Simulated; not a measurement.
# ThB6, a composed functional: a self-consistent calculation at fixed positions

Program: an electronic-structure code (development build), plane waves with its own PAW datasets. The cell is strained, with displaced atoms. It was generated, and needn't be a real material.

## Input

Lengths are in Å, energies in eV and positions fractional. Keys for the starting density, mixing and convergence are left out.

```yaml
crystal:
  lattice:
    - [4.09328, 0.020688, 0.049144]
    - [0.020688, 4.147757, -0.098581]
    - [0.049144, -0.098581, 4.132621]
  atoms:
    - { symbol: Th, position: [0.502514, 0.506187, 0.508304] }
    - { symbol: B, position: [0.291439, 0.999523, 0.997613] }
    - { symbol: B, position: [0.994978, 0.28646, 0.99746] }
    - { symbol: B, position: [0.705308, 0.000136, 0.000218] }
    - { symbol: B, position: [0.99783, 0.70889, 0.011503] }
    - { symbol: B, position: [0.999813, 0.998247, 0.293221] }
    - { symbol: B, position: [0.003683, 0.004085, 0.698081] }
kpoints:
  mp_grid: { grid: [5, 4, 4], shift: [0.0, 0.0, 0.0] }
magnetization:
  spin_polarized: false
scf:
  occupations: { method: tetrahedron }
  lower_state_search: "off"
hamiltonian:
  pseudopotentials: { kind: paw }
  xc: { exchange: r2scan, correlation: pbesol }
basis:
  ecutwfc: 500
```

## Result

- Free energy: -14207.0039 eV per cell, -2029.5720 eV per atom (its zero depends on the PAW datasets)
- Valence electrons: 30
- k-points at the start of the run: 42
- Spin: not polarised

Electrons near each atom are the smooth valence density's integral over a sphere (radii in Å: Th 1.40, B 1.15). The spheres may overlap, only waves up to 11 Å⁻¹ are summed, and the values aren't ionic charges.

| Atom | Electrons |
|---|---|
| Th 1 | 8.51 |
| B 2 | 3.78 |
| B 3 | 3.76 |
| B 4 | 3.77 |
| B 5 | 3.72 |
| B 6 | 3.82 |
| B 7 | 3.71 |

Long-wave Fourier components of the smooth valence density, as its integral over the cell times exp(-iG·r), in electrons:

| h k l | d, Å | Re | Im |
|---|---|---|---|
| 0 1 0 | 4.144 | 0.91 | 0.21 |
| 0 0 1 | 4.128 | 0.69 | 0.21 |
| 1 0 0 | 4.092 | 0.81 | 0.14 |
| 0 1 -1 | 2.997 | 4.94 | 0.03 |
| 1 0 1 | 2.942 | 4.88 | -0.31 |
| 1 1 0 | 2.928 | 4.96 | -0.30 |
| 1 -1 0 | 2.896 | 4.78 | 0.06 |
| 1 0 -1 | 2.872 | 4.50 | 0.31 |
| 0 1 1 | 2.857 | 4.75 | -0.31 |
| 1 -1 1 | 2.429 | -4.04 | 0.04 |
| 1 1 -1 | 2.407 | -3.95 | 0.00 |
| 1 1 1 | 2.370 | -3.40 | 0.18 |
| 1 -1 -1 | 2.316 | -3.25 | -0.12 |
| 0 2 0 | 2.072 | 2.67 | -0.15 |

This state isn't known to be the ground state.
